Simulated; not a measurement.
# Y2Pt6, a composed functional: a self-consistent calculation at fixed positions

Program: an electronic-structure code (development build), plane waves with its own PAW datasets. The cell is a slab in vacuum. It was generated, and needn't be a real material.

## Input

Lengths are in Å, energies in eV and positions fractional. Keys for the starting density, mixing and convergence are left out.

```yaml
crystal:
  lattice:
    - [4.018129, 0.0, 0.0]
    - [0.069226, -4.006502, 0.0]
    - [0.0, 0.0, 20.243044]
  atoms:
    - { symbol: "Y", position: [0.002699, 0.99836, 0.043431] }
    - { symbol: "Y", position: [0.932829, 0.961756, 0.249997] }
    - { symbol: Pt, position: [0.043169, 0.507038, 0.153509] }
    - { symbol: Pt, position: [0.062265, 0.486497, 0.348253] }
    - { symbol: Pt, position: [0.498089, 0.49126, 0.044908] }
    - { symbol: Pt, position: [0.424386, 0.52789, 0.246469] }
    - { symbol: Pt, position: [0.498843, 0.927685, 0.157835] }
    - { symbol: Pt, position: [0.506955, 0.994049, 0.362867] }
kpoints:
  mp_grid: { grid: [5, 5, 1], shift: [0.5, 0.5, 0.0] }
magnetization:
  spin_polarized: false
scf:
  occupations: { method: methfessel_paxton, width: 0.0198 }
  lower_state_search: "off"
hamiltonian:
  pseudopotentials: { kind: paw }
  xc:
    exchange: { pbe: { weight: 1.0, kappa: 1.119, mu: 0.2067 } }
    correlation: pbe
basis:
  ecutwfc: 420
```

## Result

- Free energy: -82748.9560 eV per cell, -10343.6195 eV per atom (its zero depends on the PAW datasets)
- Energy extrapolated to zero smearing: -82748.9560 eV per cell
- Valence electrons: 130
- k-points at the start of the run: 13
- Spin: not polarised

Electrons near each atom are the smooth valence density's integral over a sphere (radii in Å: Y 1.40, Pt 1.40). The spheres may overlap, only waves up to 11 Å⁻¹ are summed, and the values aren't ionic charges.

| Atom | Electrons |
|---|---|
| Y 1 | 8.94 |
| Y 2 | 9.38 |
| Pt 3 | 17.27 |
| Pt 4 | 16.95 |
| Pt 5 | 17.00 |
| Pt 6 | 17.42 |
| Pt 7 | 17.30 |
| Pt 8 | 16.79 |

Long-wave Fourier components of the smooth valence density, as its integral over the cell times exp(-iG·r), in electrons:

| h k l | d, Å | Re | Im |
|---|---|---|---|
| 0 0 1 | 20.243 | 25.8 | -93.9 |
| 0 0 2 | 10.121 | -25.3 | -13.8 |
| 0 0 3 | 6.748 | 13.5 | -13.2 |
| 0 0 4 | 5.061 | -14.1 | -12.5 |
| 0 0 5 | 4.049 | 14.3 | 11.7 |
| 1 0 0 | 4.018 | -13.7 | -11.7 |
| 0 1 0 | 4.006 | -14.3 | 9.21 |
| 1 0 1 | 3.941 | -15.1 | 8.07 |
| 1 0 -1 | 3.941 | 4.92 | -7.91 |
| 0 1 1 | 3.930 | -0.02 | 13.0 |
| 0 1 -1 | 3.930 | -17.3 | -6.50 |
| 1 0 2 | 3.734 | -0.86 | 8.32 |
| 1 0 -2 | 3.734 | -1.61 | 3.11 |
| 0 1 2 | 3.725 | 8.88 | -0.55 |

This state isn't known to be the ground state.
